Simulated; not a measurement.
# Fe2O4Ag2, a composed functional: a self-consistent calculation at fixed positions

Program: an electronic-structure code (development build), plane waves with its own PAW datasets. The cell is strained, with displaced atoms. It was generated, and needn't be a real material.

## Input

Lengths are in Å, energies in eV and positions fractional. Keys for the starting density, mixing and convergence are left out.

```yaml
crystal:
  lattice:
    - [1.535681, 2.64759, -0.004818]
    - [-1.523969, 2.640828, 0.003017]
    - [-0.031956, -0.004242, 12.440908]
  atoms:
    - { symbol: Fe, position: [9.4e-05, 0.010288, 0.991944] }
    - { symbol: Fe, position: [0.984553, 0.001967, 0.503817] }
    - { symbol: O, position: [0.326472, 0.344263, 0.081484] }
    - { symbol: O, position: [0.704053, 0.678747, 0.582168] }
    - { symbol: O, position: [0.32233, 0.336887, 0.432138] }
    - { symbol: O, position: [0.676098, 0.645109, 0.915326] }
    - { symbol: Ag, position: [0.311504, 0.373768, 0.252305] }
    - { symbol: Ag, position: [0.667335, 0.634223, 0.745971] }
kpoints:
  mp_grid: { grid: [7, 7, 2], shift: [0.5, 0.0, 0.0] }
magnetization:
  spin_polarized: false
scf:
  occupations: { method: fermi_dirac }
  lower_state_search: "off"
hamiltonian:
  pseudopotentials: { kind: paw }
  xc:
    exchange: { pbe: { weight: 1.0, kappa: 0.968, mu: 0.1928 } }
    correlation: lyp
basis:
  ecutwfc: 420
```

## Result

- Free energy: -26345.0458 eV per cell, -3293.1307 eV per atom (its zero depends on the PAW datasets)
- Energy extrapolated to zero smearing: -26344.8640 eV per cell
- Valence electrons: 94
- k-points at the start of the run: 50
- Spin: not polarised

Electrons near each atom are the smooth valence density's integral over a sphere (radii in Å: Fe 1.40, O 0.95, Ag 1.40). The spheres may overlap, only waves up to 11 Å⁻¹ are summed, and the values aren't ionic charges.

| Atom | Electrons |
|---|---|
| Fe 1 | 15.95 |
| Fe 2 | 16.31 |
| O 3 | 5.58 |
| O 4 | 5.67 |
| O 5 | 5.64 |
| O 6 | 5.64 |
| Ag 7 | 17.99 |
| Ag 8 | 18.12 |

Long-wave Fourier components of the smooth valence density, as its integral over the cell times exp(-iG·r), in electrons:

| h k l | d, Å | Re | Im |
|---|---|---|---|
| 0 0 1 | 12.441 | -1.02 | 1.73 |
| 0 0 2 | 6.220 | 7.13 | -0.10 |
| 0 0 3 | 4.147 | 0.13 | 3.13 |
| 0 0 4 | 3.110 | 41.4 | 2.08 |
| 1 0 0 | 2.653 | 4.45 | 0.63 |
| 1 1 0 | 2.644 | 3.97 | 0.47 |
| 0 1 0 | 2.643 | -3.11 | -0.39 |
| 1 0 -1 | 2.598 | 26.7 | -0.78 |
| 1 0 1 | 2.592 | -27.3 | -1.56 |
| 0 1 1 | 2.588 | -23.0 | 0.23 |
| 1 1 -1 | 2.587 | -25.5 | -3.34 |
| 1 1 1 | 2.586 | 28.6 | -1.10 |
| 0 1 -1 | 2.583 | 22.2 | -1.86 |
| 0 0 5 | 2.488 | -3.74 | 2.15 |

This state isn't known to be the ground state.
